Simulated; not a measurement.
# Hg2Sm2Cs2Se6, a composed functional: a self-consistent calculation at fixed positions

Program: an electronic-structure code (development build), plane waves with its own PAW datasets. The cell matches entry 4313802 of the Crystallography Open Database, at 1.031 times its volume per atom.

## Input

Lengths are in Å, energies in eV and positions fractional. Keys for the starting density, mixing and convergence are left out.

```yaml
crystal:
  lattice:
    - [2.17659465, 8.04264098, 0.0]
    - [2.17659465, -8.04264098, 0.0]
    - [0.0, 0.0, -11.29061118]
  atoms:
    - { symbol: Hg, position: [0.45454, 0.54546, 0.75] }
    - { symbol: Hg, position: [0.54546, 0.45454, 0.25] }
    - { symbol: Sm, position: [0.0, 0.0, 0.0] }
    - { symbol: Sm, position: [0.0, 0.0, 0.5] }
    - { symbol: Cs, position: [0.74311, 0.25689, 0.75] }
    - { symbol: Cs, position: [0.25689, 0.74311, 0.25] }
    - { symbol: Se, position: [0.37732, 0.62268, 0.95434] }
    - { symbol: Se, position: [0.62268, 0.37732, 0.45434] }
    - { symbol: Se, position: [0.62268, 0.37732, 0.04566] }
    - { symbol: Se, position: [0.37732, 0.62268, 0.54566] }
    - { symbol: Se, position: [0.06084, 0.93916, 0.75] }
    - { symbol: Se, position: [0.93916, 0.06084, 0.25] }
kpoints:
  mp_grid: { grid: [4, 4, 2], shift: [0.0, 0.0, 0.0] }
magnetization:
  spin_polarized: false
scf:
  occupations: { method: fermi_dirac, width: 0.093 }
  lower_state_search: "off"
hamiltonian:
  pseudopotentials: { kind: paw }
  xc:
    exchange: { pbe: { weight: 1.0, kappa: 0.964, mu: 0.1405 } }
    correlation: lda
basis:
  ecutwfc: 420
```

## Result

- Free energy: -88126.9811 eV per cell, -7343.9151 eV per atom (its zero depends on the PAW datasets)
- Energy extrapolated to zero smearing: -88126.3657 eV per cell
- Valence electrons: 186
- k-points at the start of the run: 14
- Spin: not polarised

Electrons near each atom are the smooth valence density's integral over a sphere (radii in Å: Hg 1.40, Sm 1.40, Cs 1.40, Se 1.40). The spheres may overlap, only waves up to 11 Å⁻¹ are summed, and the values aren't ionic charges.

| Atom | Electrons |
|---|---|
| Hg 1 | 18.63 |
| Hg 2 | 18.63 |
| Sm 3 | 13.62 |
| Sm 4 | 13.62 |
| Cs 5 | 6.71 |
| Cs 6 | 6.71 |
| Se 7 | 15.05 |
| Se 8 | 15.05 |
| Se 9 | 15.05 |
| Se 10 | 15.05 |
| Se 11 | 15.06 |
| Se 12 | 15.06 |

Long-wave Fourier components of the smooth valence density, as its integral over the cell times exp(-iG·r), in electrons:

| h k l | d, Å | Re | Im |
|---|---|---|---|
| 1 -1 0 | 8.043 | 68.4 | 0.00 |
| 1 -1 1 | 6.551 | -14.5 | 0.00 |
| 1 -1 -1 | 6.551 | 14.5 | 0.00 |
| 0 0 2 | 5.645 | -1.68 | 0.00 |
| 1 -1 2 | 4.621 | -10.9 | 0.00 |
| 1 -1 -2 | 4.621 | -10.9 | 0.00 |
| 0 1 0 | 4.202 | -21.0 | 0.00 |
| 1 0 0 | 4.202 | -21.0 | 0.00 |
| 2 -2 0 | 4.021 | -6.50 | 0.00 |
| 0 1 1 | 3.938 | -18.8 | 0.00 |
| 0 1 -1 | 3.938 | 18.8 | 0.00 |
| 1 0 1 | 3.938 | 18.8 | 0.00 |
| 1 0 -1 | 3.938 | -18.8 | 0.00 |
| 2 -2 1 | 3.788 | -3.98 | 0.00 |

This state isn't known to be the ground state.
